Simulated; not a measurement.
# PbN2Ir2, PBE with spin-orbit coupling: a self-consistent calculation at fixed positions

Program: an electronic-structure code (development build), plane waves with its own PAW datasets. The cell is a known structure type with other elements put in, at an estimated volume. It was generated, and needn't be a real material.

## Input

Lengths are in Å, energies in eV and positions fractional. Keys for the starting density, mixing and convergence are left out.

```yaml
crystal:
  lattice:
    - [3.86194251, 3.91424523, 0.0]
    - [3.86194251, -3.91424523, 0.0]
    - [0.0, 0.0, -3.73943118]
  atoms:
    - { symbol: Pb, position: [0.0, 0.0, 0.0] }
    - { symbol: "N", position: [0.25, 0.75, 0.0] }
    - { symbol: "N", position: [0.75, 0.25, 0.0] }
    - { symbol: Ir, position: [0.226, 0.226, 0.5], spin: 1, spin_axis: [0.70233, 0.71185, 0.0] }
    - { symbol: Ir, position: [0.774, 0.774, 0.5], spin: 1, spin_axis: [0.70233, 0.71185, 0.0] }
kpoints:
  mp_grid: { grid: [4, 4, 5], shift: [0.5, 0.5, 0.5] }
magnetization:
  noncollinear: true
  spin_orbit: true
scf:
  occupations: { method: cold, width: 0.0503 }
hamiltonian:
  pseudopotentials: { kind: paw_fr }
  xc: pbe
basis:
  ecutwfc: 420
```

## Result

- Free energy: -36629.1901 eV per cell, -7325.8380 eV per atom (its zero depends on the PAW datasets)
- Energy extrapolated to zero smearing: -36629.1899 eV per cell
- Valence electrons: 58
- k-points at the start of the run: 24
- Spin: spinor wavefunctions
- Total spin moment of the cell: about (0.0, 3.1, 0.0) μB

Electrons near each atom are the smooth valence density's integral over a sphere (radii in Å: Pb 1.40, N 1.02, Ir 1.40). The spheres may overlap, only waves up to 11 Å⁻¹ are summed, and the values aren't ionic charges. The spin moments are the program's own, under a smooth weight round each atom that overlaps its neighbours', so an atom can show some of a neighbour's spin and they needn't add up to the total.

| Atom | Electrons | Spin moment (x, y, z), μB |
|---|---|---|
| Pb 1 | 12.95 | 0.00, 0.07, 0.00 |
| N 2 | 4.42 | 0.01, 0.76, 0.00 |
| N 3 | 4.42 | 0.01, 0.76, 0.00 |
| Ir 4 | 15.56 | 0.01, 0.57, 0.00 |
| Ir 5 | 15.56 | 0.01, 0.57, 0.00 |

Long-wave Fourier components of the smooth valence density, as its integral over the cell times exp(-iG·r), in electrons:

| h k l | d, Å | Re | Im |
|---|---|---|---|
| 0 1 0 | 5.498 | 15.6 | 0.00 |
| 1 0 0 | 5.498 | 15.6 | 0.00 |
| 1 -1 0 | 3.914 | 25.7 | 0.00 |
| 1 1 0 | 3.862 | -5.94 | 0.00 |
| 0 0 1 | 3.739 | -6.91 | 0.00 |
| 0 1 1 | 3.092 | 4.44 | 0.00 |
| 0 1 -1 | 3.092 | 4.44 | 0.00 |
| 1 0 1 | 3.092 | 4.44 | 0.00 |
| 1 0 -1 | 3.092 | 4.44 | 0.00 |
| 0 2 0 | 2.749 | -16.6 | 0.00 |
| 2 0 0 | 2.749 | -16.6 | 0.00 |
| 1 -1 1 | 2.704 | -17.1 | 0.00 |
| 1 -1 -1 | 2.704 | -17.1 | 0.00 |
| 1 1 1 | 2.686 | 29.2 | 0.00 |

This state isn't known to be the ground state.
